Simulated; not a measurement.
# LiGa2Pd, PBE: a self-consistent calculation at fixed positions

Program: an electronic-structure code (development build), plane waves with its own PAW datasets. The cell is disordered. It was generated, and needn't be a real material.

## Input

Lengths are in Å, energies in eV and positions fractional. Keys for the starting density, mixing and convergence are left out.

```yaml
crystal:
  lattice:
    - [4.205817, -0.155611, -0.268695]
    - [-0.404239, 3.649685, -2.443241]
    - [0.595991, 0.745303, 3.399489]
  atoms:
    - { symbol: Li, position: [0.74469, 0.793366, 0.98029] }
    - { symbol: Ga, position: [0.220998, 0.920722, 0.35779] }
    - { symbol: Ga, position: [0.246768, 0.51722, 0.663478] }
    - { symbol: Pd, position: [0.71638, 0.208007, 0.684739] }
kpoints:
  mp_grid: { grid: [4, 5, 6], shift: [0.0, 0.0, 0.0] }
magnetization:
  spin_polarized: false
scf:
  occupations: { method: fermi_dirac }
  lower_state_search: "off"
hamiltonian:
  pseudopotentials: { kind: paw }
  xc: pbe
basis:
  ecutwfc: 420
```

## Result

- Free energy: -14743.8117 eV per cell, -3685.9529 eV per atom (its zero depends on the PAW datasets)
- Energy extrapolated to zero smearing: -14743.7909 eV per cell
- Valence electrons: 47
- k-points at the start of the run: 62
- Spin: not polarised

Electrons near each atom are the smooth valence density's integral over a sphere (radii in Å: Li 1.40, Ga 1.40, Pd 1.40). The spheres may overlap, only waves up to 11 Å⁻¹ are summed, and the values aren't ionic charges.

| Atom | Electrons |
|---|---|
| Li 1 | 3.42 |
| Ga 2 | 12.39 |
| Ga 3 | 12.35 |
| Pd 4 | 17.47 |

Long-wave Fourier components of the smooth valence density, as its integral over the cell times exp(-iG·r), in electrons:

| h k l | d, Å | Re | Im |
|---|---|---|---|
| 1 0 0 | 4.190 | -0.93 | -4.71 |
| 0 1 0 | 4.084 | 3.07 | -5.36 |
| 0 0 1 | 3.266 | -13.9 | 12.3 |
| 0 1 -1 | 3.188 | -14.3 | 14.7 |
| 1 -1 0 | 3.007 | -13.9 | 1.55 |
| 1 1 0 | 2.849 | 14.5 | 7.47 |
| 1 -1 1 | 2.687 | -5.96 | -7.31 |
| 1 0 1 | 2.671 | -9.08 | 4.09 |
| 1 0 -1 | 2.490 | 7.98 | 9.86 |
| 1 1 -1 | 2.410 | 7.13 | -5.74 |
| 0 1 1 | 2.187 | 8.56 | -7.16 |
| 0 2 -1 | 2.118 | -14.3 | 2.95 |
| 2 0 0 | 2.095 | -22.6 | -6.18 |
| 0 2 0 | 2.042 | 2.72 | 1.26 |

This state isn't known to be the ground state.
